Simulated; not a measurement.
# Sb6H4, r2SCAN: a self-consistent calculation at fixed positions

Program: an electronic-structure code (development build), plane waves with its own PAW datasets. The cell is a known structure type with other elements put in, at an estimated volume. It was generated, and needn't be a real material.

## Input

Lengths are in Å, energies in eV and positions fractional. Keys for the starting density, mixing and convergence are left out.

```yaml
crystal:
  lattice:
    - [0.0, 6.643926, 0.0]
    - [5.765309, -3.321963, 0.0]
    - [3.732662, 0.0, -6.187717]
  atoms:
    - { symbol: Sb, position: [0.75, 0.3334, 0.0] }
    - { symbol: Sb, position: [0.5834, 0.3334, 0.5] }
    - { symbol: Sb, position: [0.0833, 0.0, 0.0] }
    - { symbol: Sb, position: [0.9167, 0.0, 0.5] }
    - { symbol: Sb, position: [0.4166, 0.6666, 0.0] }
    - { symbol: Sb, position: [0.25, 0.6666, 0.5] }
    - { symbol: H, position: [0.4583, 0.0832, 0.875] }
    - { symbol: H, position: [0.6249, 0.0832, 0.375] }
    - { symbol: H, position: [0.125, 0.4166, 0.875] }
    - { symbol: H, position: [0.2916, 0.4166, 0.375] }
kpoints:
  mp_grid: { grid: [3, 4, 3], shift: [0.0, 0.5, 0.5] }
magnetization:
  spin_polarized: false
scf:
  occupations: { method: fermi_dirac }
  lower_state_search: "off"
hamiltonian:
  pseudopotentials: { kind: paw }
  xc: r2scan
total_charge: -1
basis:
  ecutwfc: 500
```

## Result

- Free energy: -39042.7297 eV per cell, -3904.2730 eV per atom (its zero depends on the PAW datasets)
- Energy extrapolated to zero smearing: -39042.6148 eV per cell
- Valence electrons: 95
- k-points at the start of the run: 18
- Spin: not polarised

Electrons near each atom are the smooth valence density's integral over a sphere (radii in Å: Sb 1.40, H 0.66). The spheres may overlap, only waves up to 11 Å⁻¹ are summed, and the values aren't ionic charges.

| Atom | Electrons |
|---|---|
| Sb 1 | 12.88 |
| Sb 2 | 12.88 |
| Sb 3 | 12.86 |
| Sb 4 | 12.86 |
| Sb 5 | 12.88 |
| Sb 6 | 12.88 |
| H 7 | 0.55 |
| H 8 | 0.55 |
| H 9 | 0.55 |
| H 10 | 0.55 |

Long-wave Fourier components of the smooth valence density, as its integral over the cell times exp(-iG·r), in electrons:

| h k l | d, Å | Re | Im |
|---|---|---|---|
| 1 0 0 | 5.512 | -1.01 | -1.05 |
| 1 -1 0 | 5.512 | -1.01 | 1.05 |
| 0 1 0 | 4.937 | 0.01 | -1.63 |
| 1 0 1 | 4.872 | 0.81 | -0.02 |
| 1 -1 -1 | 4.872 | -0.81 | -0.01 |
| 1 0 -1 | 3.629 | 0.01 | -0.72 |
| 1 -1 1 | 3.629 | 0.00 | -0.72 |
| 0 1 2 | 3.584 | 1.37 | 0.00 |
| 1 1 1 | 3.326 | 0.01 | -30.0 |
| 1 -2 -1 | 3.326 | -0.01 | -29.9 |
| 2 -1 0 | 3.322 | 29.9 | 0.00 |
| 1 0 2 | 3.107 | 0.77 | -0.79 |
| 1 -1 -2 | 3.107 | 0.77 | 0.79 |
| 0 0 2 | 3.094 | 54.1 | 2.65 |

This state isn't known to be the ground state.
